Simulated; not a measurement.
# B2Ta3Lu, PBEsol with spin-orbit coupling: a self-consistent calculation at fixed positions

Program: an electronic-structure code (development build), plane waves with its own PAW datasets. The cell is a known structure type with other elements put in, at an estimated volume. It was generated, and needn't be a real material.

## Input

Lengths are in Å, energies in eV and positions fractional. Keys for the starting density, mixing and convergence are left out.

```yaml
crystal:
  lattice:
    - [5.723894, 0.0, 0.0]
    - [-2.861947, 4.957039, 0.0]
    - [0.0, 0.0, 3.215034]
  atoms:
    - { symbol: B, position: [0.3333, 0.6667, 0.0] }
    - { symbol: B, position: [0.6666, 0.3333, 0.0] }
    - { symbol: Ta, position: [0.5, 0.0, 0.5] }
    - { symbol: Ta, position: [0.5, 0.5, 0.5] }
    - { symbol: Ta, position: [0.0, 0.5, 0.5] }
    - { symbol: Lu, position: [0.0, 0.0, 0.0] }
kpoints:
  mp_grid: { grid: [4, 4, 6], shift: [0.0, 0.0, 0.0] }
magnetization:
  noncollinear: true
  spin_orbit: true
scf:
  occupations: { method: fermi_dirac }
hamiltonian:
  pseudopotentials: { kind: paw_fr }
  xc: pbesol
basis:
  ecutwfc: 420
```

## Result

- Free energy: -44420.9321 eV per cell, -7403.4887 eV per atom (its zero depends on the PAW datasets)
- Energy extrapolated to zero smearing: -44420.8806 eV per cell
- Valence electrons: 70
- k-points at the start of the run: 28
- Spin: spinor wavefunctions, with every site's spin moment under 0.01 μB

Electrons near each atom are the smooth valence density's integral over a sphere (radii in Å: B 1.15, Ta 1.40, Lu 1.40). The spheres may overlap, only waves up to 11 Å⁻¹ are summed, and the values aren't ionic charges.

| Atom | Electrons |
|---|---|
| B 1 | 3.15 |
| B 2 | 3.15 |
| Ta 3 | 11.50 |
| Ta 4 | 11.50 |
| Ta 5 | 11.50 |
| Lu 6 | 22.92 |

Long-wave Fourier components of the smooth valence density, as its integral over the cell times exp(-iG·r), in electrons:

| h k l | d, Å | Re | Im |
|---|---|---|---|
| 0 1 0 | 4.957 | 9.06 | 0.00 |
| 1 0 0 | 4.957 | 9.06 | 0.00 |
| 1 -1 0 | 4.957 | 9.06 | 0.00 |
| 0 0 1 | 3.215 | -0.57 | 0.00 |
| 1 1 0 | 2.862 | 13.3 | 0.00 |
| 1 -2 0 | 2.862 | 13.3 | 0.00 |
| 2 -1 0 | 2.862 | 13.3 | 0.00 |
| 0 1 1 | 2.697 | 20.6 | 0.00 |
| 0 1 -1 | 2.697 | 20.6 | 0.00 |
| 1 0 1 | 2.697 | 20.6 | 0.00 |
| 1 0 -1 | 2.697 | 20.6 | 0.00 |
| 1 -1 1 | 2.697 | 20.6 | 0.00 |
| 1 -1 -1 | 2.697 | 20.6 | 0.00 |
| 0 2 0 | 2.478 | 29.2 | 0.00 |

This state isn't known to be the ground state.
